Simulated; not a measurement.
# Si2Ru2Y, PBE with spin-orbit coupling: a self-consistent calculation at fixed positions

Program: an electronic-structure code (development build), plane waves with its own PAW datasets. The cell is a known structure type with other elements put in, at an estimated volume. It was generated, and needn't be a real material.

## Input

Lengths are in Å, energies in eV and positions fractional. Keys for the starting density, mixing and convergence are left out.

```yaml
crystal:
  lattice:
    - [0.0, 3.978757, 0.0]
    - [3.978757, 0.0, 0.0]
    - [1.989379, 1.989379, -5.301461]
  atoms:
    - { symbol: Si, position: [0.375, 0.375, 0.25] }
    - { symbol: Si, position: [0.625, 0.625, 0.75] }
    - { symbol: Ru, position: [0.75, 0.25, 0.5], spin: 2, spin_axis: [0.33147, 0.33147, -0.88332] }
    - { symbol: Ru, position: [0.25, 0.75, 0.5], spin: 2, spin_axis: [0.33147, 0.33147, -0.88332] }
    - { symbol: "Y", position: [0.0, 0.0, 0.0] }
kpoints:
  mp_grid: { grid: [5, 5, 4], shift: [0.5, 0.5, 0.5] }
magnetization:
  noncollinear: true
  spin_orbit: true
scf:
  occupations: { method: fermi_dirac }
hamiltonian:
  pseudopotentials: { kind: paw_fr }
  xc: pbe
basis:
  ecutwfc: 420
```

## Result

- Free energy: -16885.6608 eV per cell, -3377.1322 eV per atom (its zero depends on the PAW datasets)
- Energy extrapolated to zero smearing: -16885.6047 eV per cell
- Valence electrons: 51
- k-points at the start of the run: 30
- Spin: spinor wavefunctions, with every site's spin moment under 0.01 μB

Electrons near each atom are the smooth valence density's integral over a sphere (radii in Å: Si 1.40, Ru 1.40, Y 1.40). The spheres may overlap, only waves up to 11 Å⁻¹ are summed, and the values aren't ionic charges.

| Atom | Electrons |
|---|---|
| Si 1 | 3.93 |
| Si 2 | 3.93 |
| Ru 3 | 15.46 |
| Ru 4 | 15.46 |
| Y 5 | 8.84 |

Long-wave Fourier components of the smooth valence density, as its integral over the cell times exp(-iG·r), in electrons:

| h k l | d, Å | Re | Im |
|---|---|---|---|
| 0 0 1 | 5.301 | -18.7 | 0.00 |
| 0 1 1 | 3.725 | 4.03 | 0.00 |
| 1 0 1 | 3.725 | 4.03 | 0.00 |
| 0 1 0 | 3.725 | 4.03 | 0.00 |
| 1 0 0 | 3.725 | 4.03 | 0.00 |
| 1 -1 0 | 2.813 | -11.6 | 0.00 |
| 1 1 1 | 2.813 | -11.6 | 0.00 |
| 0 0 2 | 2.651 | 19.9 | 0.00 |
| 0 1 2 | 2.642 | 5.48 | 0.00 |
| 1 0 2 | 2.642 | 5.48 | 0.00 |
| 0 1 -1 | 2.642 | 5.48 | 0.00 |
| 1 0 -1 | 2.642 | 5.48 | 0.00 |
| 1 1 2 | 2.485 | 19.8 | 0.00 |
| 1 -1 1 | 2.485 | 19.8 | 0.00 |

This state isn't known to be the ground state.
